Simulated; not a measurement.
# BaGaHSn, a composed functional: a self-consistent calculation at fixed positions

Program: an electronic-structure code (development build), plane waves with its own PAW datasets. The cell is a slab in vacuum. It was generated, and needn't be a real material.

## Input

Lengths are in Å, energies in eV and positions fractional. Keys for the starting density, mixing and convergence are left out.

```yaml
crystal:
  lattice:
    - [4.525519, 0.0, 0.0]
    - [-2.439092, 4.084521, 0.0]
    - [0.0, 0.0, 20.67002271]
  atoms:
    - { symbol: Ba, position: [0.02091, 0.007533, 0.44186803] }
    - { symbol: Ga, position: [0.687081, 0.343677, 0.58877646] }
    - { symbol: H, position: [0.667646, 0.341553, 0.41122355] }
    - { symbol: Sn, position: [0.356614, 0.658114, 0.55625682] }
kpoints:
  mp_grid: { grid: [5, 5, 1], shift: [0.5, 0.0, 0.0] }
magnetization:
  spin_polarized: false
scf:
  occupations: { method: fermi_dirac }
  lower_state_search: "off"
hamiltonian:
  pseudopotentials: { kind: paw }
  xc: { exchange: r2scan, correlation: pbe }
efield:
  axis: 3
  dipole_correction: true
basis:
  ecutwfc: 500
```

## Result

- Free energy: -15808.4376 eV per cell, -3952.1094 eV per atom (its zero depends on the PAW datasets)
- Energy extrapolated to zero smearing: -15808.4353 eV per cell
- Valence electrons: 38
- k-points at the start of the run: 13
- Spin: not polarised

Electrons near each atom are the smooth valence density's integral over a sphere (radii in Å: Ba 1.40, Ga 1.40, H 0.66, Sn 1.40). The spheres may overlap, only waves up to 11 Å⁻¹ are summed, and the values aren't ionic charges.

| Atom | Electrons |
|---|---|
| Ba 1 | 7.33 |
| Ga 2 | 11.78 |
| H 3 | 0.62 |
| Sn 4 | 12.29 |

Long-wave Fourier components of the smooth valence density, as the integral over the cell of the density times exp(-iG·r), in electrons:

| h k l | d, Å | Re | Im |
|---|---|---|---|
| 0 0 1 | 20.670 | -33.8 | 7.66 |
| 0 0 2 | 10.335 | 22.8 | -13.1 |
| 0 0 3 | 6.890 | -8.44 | 14.8 |
| 0 0 4 | 5.168 | -4.91 | -12.8 |
| 0 0 5 | 4.134 | 14.1 | 8.16 |
| 0 1 0 | 4.085 | -6.71 | -1.20 |
| 1 -1 0 | 4.030 | -4.30 | -0.33 |
| 0 1 1 | 4.007 | 6.74 | -6.12 |
| 0 1 -1 | 4.007 | 4.74 | 6.71 |
| 1 -1 1 | 3.956 | 4.05 | -6.13 |
| 1 -1 -1 | 3.956 | 2.99 | 5.10 |
| 1 0 0 | 3.885 | -5.67 | 1.87 |
| 1 0 1 | 3.819 | 2.98 | -6.44 |
| 1 0 -1 | 3.819 | 6.91 | 4.72 |

This state isn't known to be the ground state.
